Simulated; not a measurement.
# Te4GaWCd, a composed functional: a self-consistent calculation at fixed positions

Program: an electronic-structure code (development build), plane waves with its own PAW datasets. The cell is a known structure type with other elements put in, at an estimated volume. It was generated, and needn't be a real material.

## Input

Lengths are in Å, energies in eV and positions fractional. Keys for the starting density, mixing and convergence are left out.

```yaml
crystal:
  lattice:
    - [4.25765781, 0.0, 0.0]
    - [-2.12882941, 3.68724047, 0.0]
    - [0.0, 0.0, 13.83874709]
  atoms:
    - { symbol: Te, position: [0.0, 0.0, 0.342] }
    - { symbol: Te, position: [0.3333, 0.6667, 0.102] }
    - { symbol: Ga, position: [0.3333, 0.6667, 0.286] }
    - { symbol: W, position: [0.3333, 0.6667, 0.804] }
    - { symbol: Cd, position: [0.0, 0.0, 0.537] }
    - { symbol: Te, position: [0.6667, 0.3333, 0.923] }
    - { symbol: Te, position: [0.3333, 0.6667, 0.611] }
kpoints:
  mp_grid: { grid: [5, 5, 2], shift: [0.0, 0.0, 0.0] }
magnetization:
  spin_polarized: false
scf:
  occupations: { method: fermi_dirac }
  lower_state_search: "off"
hamiltonian:
  pseudopotentials: { kind: paw }
  xc:
    exchange: { pbe: { weight: 1.0, kappa: 0.724, mu: 0.1898 } }
    correlation: pbe
basis:
  ecutwfc: 420
```

## Result

- Free energy: -50140.5261 eV per cell, -7162.9323 eV per atom (its zero depends on the PAW datasets)
- Energy extrapolated to zero smearing: -50140.4065 eV per cell
- Valence electrons: 111
- k-points at the start of the run: 18
- Spin: not polarised

Electrons near each atom are the smooth valence density's integral over a sphere (radii in Å: Te 1.40, Ga 1.40, W 1.40, Cd 1.40). The spheres may overlap, only waves up to 11 Å⁻¹ are summed, and the values aren't ionic charges.

| Atom | Electrons |
|---|---|
| Te 1 | 14.31 |
| Te 2 | 14.04 |
| Ga 3 | 12.21 |
| W 4 | 11.97 |
| Cd 5 | 18.95 |
| Te 6 | 13.98 |
| Te 7 | 14.30 |

Long-wave Fourier components of the smooth valence density, as its integral over the cell times exp(-iG·r), in electrons:

| h k l | d, Å | Re | Im |
|---|---|---|---|
| 0 0 1 | 13.839 | -11.5 | -0.21 |
| 0 0 2 | 6.919 | 5.05 | 1.53 |
| 0 0 3 | 4.613 | 0.72 | 22.9 |
| 1 -1 0 | 3.687 | 0.27 | 25.8 |
| 0 1 0 | 3.687 | 0.30 | 25.8 |
| 1 0 0 | 3.687 | 0.30 | -25.8 |
| 1 -1 1 | 3.563 | -20.4 | -14.9 |
| 1 -1 -1 | 3.563 | -30.8 | 0.20 |
| 0 1 1 | 3.563 | -20.3 | -14.9 |
| 0 1 -1 | 3.563 | -30.8 | 0.19 |
| 1 0 1 | 3.563 | -30.8 | -0.19 |
| 1 0 -1 | 3.563 | -20.3 | 14.9 |
| 0 0 4 | 3.460 | -13.1 | -34.8 |
| 1 -1 2 | 3.254 | 26.9 | -9.60 |

This state isn't known to be the ground state.
